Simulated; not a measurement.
# Cs2P6Zn8, PBE: a self-consistent calculation at fixed positions

Program: an electronic-structure code (development build), plane waves with its own PAW datasets. The cell is a slab in vacuum. It was generated, and needn't be a real material.

## Input

Lengths are in Å, energies in eV and positions fractional. Keys for the starting density, mixing and convergence are left out.

```yaml
crystal:
  lattice:
    - [5.649884, 0.0, 0.0]
    - [2.912473, -10.671999, 0.0]
    - [0.0, 0.0, 20.47639649]
  atoms:
    - { symbol: Cs, position: [0.170452, 0.540184, 0.4068264] }
    - { symbol: Cs, position: [0.665012, 0.601035, 0.5398816] }
    - { symbol: P, position: [0.766991, 0.329552, 0.43613713] }
    - { symbol: P, position: [0.261969, 0.398588, 0.57432859] }
    - { symbol: P, position: [0.572091, 0.737425, 0.39097802] }
    - { symbol: P, position: [0.995873, 0.798456, 0.50850534] }
    - { symbol: P, position: [0.432078, 0.04726, 0.48203542] }
    - { symbol: P, position: [0.844406, 0.127191, 0.61625418] }
    - { symbol: Zn, position: [0.098053, 0.16079, 0.38374582] }
    - { symbol: Zn, position: [0.567635, 0.243868, 0.52224955] }
    - { symbol: Zn, position: [0.601302, 0.155933, 0.39010645] }
    - { symbol: Zn, position: [0.039181, 0.246636, 0.51911167] }
    - { symbol: Zn, position: [0.238944, 0.867849, 0.4273683] }
    - { symbol: Zn, position: [0.69393, 0.950966, 0.55758521] }
    - { symbol: Zn, position: [0.750504, 0.902244, 0.42915259] }
    - { symbol: Zn, position: [0.20419, 0.961349, 0.56215268] }
kpoints:
  mp_grid: { grid: [4, 2, 1], shift: [0.0, 0.5, 0.0] }
magnetization:
  spin_polarized: false
scf:
  occupations: { method: fermi_dirac }
hamiltonian:
  pseudopotentials: { kind: paw }
  xc: pbe
basis:
  ecutwfc: 420
efield:
  axis: 3
  dipole_correction: true
```

## Result

- Free energy: -42424.9270 eV per cell, -2651.5579 eV per atom (its zero depends on the PAW datasets)
- Energy extrapolated to zero smearing: -42424.7547 eV per cell
- Valence electrons: 144
- k-points at the start of the run: 4
- Spin: not polarised

Electrons near each atom are the smooth valence density's integral over a sphere (radii in Å: Cs 1.40, P 1.39, Zn 1.40). The spheres may overlap, only waves up to 11 Å⁻¹ are summed, and the values aren't ionic charges.

| Atom | Electrons |
|---|---|
| Cs 1 | 6.70 |
| Cs 2 | 6.70 |
| P 3 | 4.47 |
| P 4 | 4.17 |
| P 5 | 4.41 |
| P 6 | 4.61 |
| P 7 | 4.70 |
| P 8 | 4.14 |
| Zn 9 | 10.97 |
| Zn 10 | 11.38 |
| Zn 11 | 11.05 |
| Zn 12 | 11.23 |
| Zn 13 | 11.41 |
| Zn 14 | 11.49 |
| Zn 15 | 11.53 |
| Zn 16 | 11.13 |

Long-wave Fourier components of the smooth valence density, as its integral over the cell times exp(-iG·r), in electrons:

| h k l | d, Å | Re | Im |
|---|---|---|---|
| 0 0 1 | 20.476 | -127 | -16.5 |
| 0 1 0 | 10.672 | 41.2 | -16.7 |
| 0 0 2 | 10.238 | 83.4 | 22.9 |
| 0 1 1 | 9.464 | -36.7 | 10.1 |
| 0 1 -1 | 9.464 | -35.2 | 17.4 |
| 0 1 2 | 7.388 | 22.1 | -1.70 |
| 0 1 -2 | 7.388 | 22.8 | -12.4 |
| 0 0 3 | 6.825 | -32.6 | -14.9 |
| 0 1 3 | 5.750 | -1.71 | -2.52 |
| 0 1 -3 | 5.750 | -10.2 | 5.26 |
| 1 1 0 | 5.473 | 1.15 | 1.97 |
| 1 0 0 | 5.451 | -0.18 | 4.96 |
| 0 2 0 | 5.336 | -6.70 | 4.66 |
| 1 1 1 | 5.287 | -0.24 | -0.41 |

This state isn't known to be the ground state.
